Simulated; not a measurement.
# P6Zn6Pr2, r2SCAN +U: a self-consistent calculation at fixed positions

Program: an electronic-structure code (development build), plane waves with its own PAW datasets. The cell is a slab in vacuum. It was generated, and needn't be a real material.

## Input

Lengths are in Å, energies in eV and positions fractional. Keys for the starting density, mixing and convergence are left out.

```yaml
crystal:
  lattice:
    - [3.949471, 0.0, 0.0]
    - [2.158479, -3.396897, 0.0]
    - [0.0, 0.0, 34.91353165]
  atoms:
    - { symbol: P, position: [0.22108, 0.324679, 0.44047192] }
    - { symbol: P, position: [0.392315, 0.689513, 0.73096563] }
    - { symbol: P, position: [0.123904, 0.342006, 0.63031455] }
    - { symbol: P, position: [0.621246, 0.669719, 0.33600129] }
    - { symbol: Zn, position: [0.056798, 0.329318, 0.75654139] }
    - { symbol: Zn, position: [0.547565, 0.657135, 0.46356228] }
    - { symbol: Zn, position: [0.279285, 0.346021, 0.30954243] }
    - { symbol: Zn, position: [0.459926, 0.689638, 0.60422234] }
    - { symbol: Zn, position: [0.182243, 0.316101, 0.53442821] }
    - { symbol: Zn, position: [0.646656, 0.682037, 0.24352234] }
    - { symbol: P, position: [0.322322, 0.345211, 0.24345861] }
    - { symbol: P, position: [0.53882, 0.653419, 0.53353932] }
    - { symbol: Pr, position: [0.738223, 0.014459, 0.68064092] }
    - { symbol: Pr, position: [0.890576, 0.031677, 0.38885858] }
kpoints:
  mp_grid: { grid: [5, 5, 1], shift: [0.5, 0.0, 0.0] }
magnetization:
  spin_polarized: false
scf:
  occupations: { method: cold, width: 0.0289 }
hamiltonian:
  pseudopotentials: { kind: paw }
  xc: r2scan
  hubbard:
    projectors: all-electron-ortho-atomic
    sites: [{ species: Pr, l: f, u: 5.6, j: 0.46 }]
efield:
  axis: 3
  dipole_correction: true
basis:
  ecutwfc: 500
```

## Result

- Free energy: -38408.6878 eV per cell, -2743.4777 eV per atom (its zero depends on the PAW datasets)
- Energy extrapolated to zero smearing: -38408.6878 eV per cell
- Valence electrons: 128
- k-points at the start of the run: 13
- Spin: not polarised

Electrons near each atom are the smooth valence density's integral over a sphere (radii in Å: P 1.39, Zn 1.40, Pr 1.40). The spheres may overlap, only waves up to 11 Å⁻¹ are summed, and the values aren't ionic charges.

| Atom | Electrons |
|---|---|
| P 1 | 4.73 |
| P 2 | 4.71 |
| P 3 | 4.73 |
| P 4 | 4.67 |
| Zn 5 | 11.21 |
| Zn 6 | 11.39 |
| Zn 7 | 11.44 |
| Zn 8 | 11.32 |
| Zn 9 | 11.58 |
| Zn 10 | 11.50 |
| P 11 | 4.71 |
| P 12 | 4.86 |
| Pr 13 | 10.45 |
| Pr 14 | 10.40 |

Eigenvalues of the Hubbard occupation matrices (for one spin):

- Pr 13 4f: 0.01 0.01 0.01 0.02 0.03 0.03 0.99
- Pr 14 4f: 0.01 0.01 0.01 0.02 0.03 0.03 0.99

Long-wave Fourier components of the smooth valence density, as its integral over the cell times exp(-iG·r), in electrons:

| h k l | d, Å | Re | Im |
|---|---|---|---|
| 0 0 1 | 34.913 | -67.3 | -2.04 |
| 0 0 2 | 17.457 | -17.9 | -1.17 |
| 0 0 3 | 11.638 | 15.2 | 3.36 |
| 0 0 4 | 8.728 | 19.7 | -0.63 |
| 0 0 5 | 6.983 | -5.37 | -1.53 |
| 0 0 6 | 5.819 | -16.3 | 1.65 |
| 0 0 7 | 4.988 | -1.14 | -2.88 |
| 0 0 8 | 4.364 | 11.5 | 1.60 |
| 0 0 9 | 3.879 | 9.58 | 4.93 |
| 1 1 0 | 3.494 | -16.3 | -17.3 |
| 0 0 10 | 3.491 | -12.8 | -8.33 |
| 1 1 1 | 3.476 | 7.24 | 13.2 |
| 1 1 -1 | 3.476 | -2.28 | 5.99 |
| 1 1 2 | 3.426 | 5.07 | -5.30 |

This state isn't known to be the ground state.
